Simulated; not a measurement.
# Ni5Dy, r2SCAN: a self-consistent calculation at fixed positions

Program: an electronic-structure code (development build), plane waves with its own PAW datasets. The cell is disordered. It was generated, and needn't be a real material.

## Input

Lengths are in Å, energies in eV and positions fractional. Keys for the starting density, mixing and convergence are left out.

```yaml
crystal:
  lattice:
    - [4.768146, -0.523946, 0.458601]
    - [0.704826, 3.840792, 0.106277]
    - [0.90928, -1.292617, 4.498558]
  atoms:
    - { symbol: Ni, position: [0.63113, 0.834028, 0.086631] }
    - { symbol: Ni, position: [0.187646, 0.800125, 0.823993] }
    - { symbol: Dy, position: [0.142794, 0.191318, 0.488297] }
    - { symbol: Ni, position: [0.659596, 0.632148, 0.605746] }
    - { symbol: Ni, position: [0.005057, 0.567596, 0.17486] }
    - { symbol: Ni, position: [0.490578, 0.209491, 0.838231] }
kpoints:
  mp_grid: { grid: [4, 5, 4], shift: [0.0, 0.5, 0.0] }
magnetization:
  spin_polarized: false
scf:
  occupations: { method: cold, width: 0.0187 }
hamiltonian:
  pseudopotentials: { kind: paw }
  xc: r2scan
basis:
  ecutwfc: 500
```

## Result

- Free energy: -39837.0914 eV per cell, -6639.5152 eV per atom (its zero depends on the PAW datasets)
- Energy extrapolated to zero smearing: -39837.0911 eV per cell
- Valence electrons: 110
- k-points at the start of the run: 42
- Spin: not polarised

Electrons near each atom are the smooth valence density's integral over a sphere (radii in Å: Ni 1.38, Dy 1.40). The spheres may overlap, only waves up to 11 Å⁻¹ are summed, and the values aren't ionic charges.

| Atom | Electrons |
|---|---|
| Ni 1 | 17.84 |
| Ni 2 | 18.30 |
| Dy 3 | 18.18 |
| Ni 4 | 18.26 |
| Ni 5 | 18.24 |
| Ni 6 | 18.05 |

Long-wave Fourier components of the smooth valence density, as its integral over the cell times exp(-iG·r), in electrons:

| h k l | d, Å | Re | Im |
|---|---|---|---|
| 1 0 0 | 4.534 | -3.28 | -3.53 |
| 0 0 1 | 4.402 | 7.84 | 13.8 |
| 1 0 1 | 3.862 | -0.18 | -17.5 |
| 0 1 0 | 3.780 | -2.55 | 16.3 |
| 0 1 -1 | 3.287 | 3.03 | 7.62 |
| 1 1 0 | 3.141 | -26.7 | -7.24 |
| 1 -1 1 | 2.825 | -7.37 | 0.95 |
| 1 0 -1 | 2.737 | -16.7 | 21.2 |
| 1 -1 0 | 2.713 | 3.30 | -12.4 |
| 1 1 1 | 2.592 | -4.59 | 48.9 |
| 0 1 1 | 2.576 | 9.68 | 21.3 |
| 1 1 -1 | 2.523 | -3.14 | 3.30 |
| 2 0 1 | 2.358 | 18.6 | -5.55 |
| 1 0 2 | 2.302 | 23.9 | 3.34 |

This state isn't known to be the ground state.
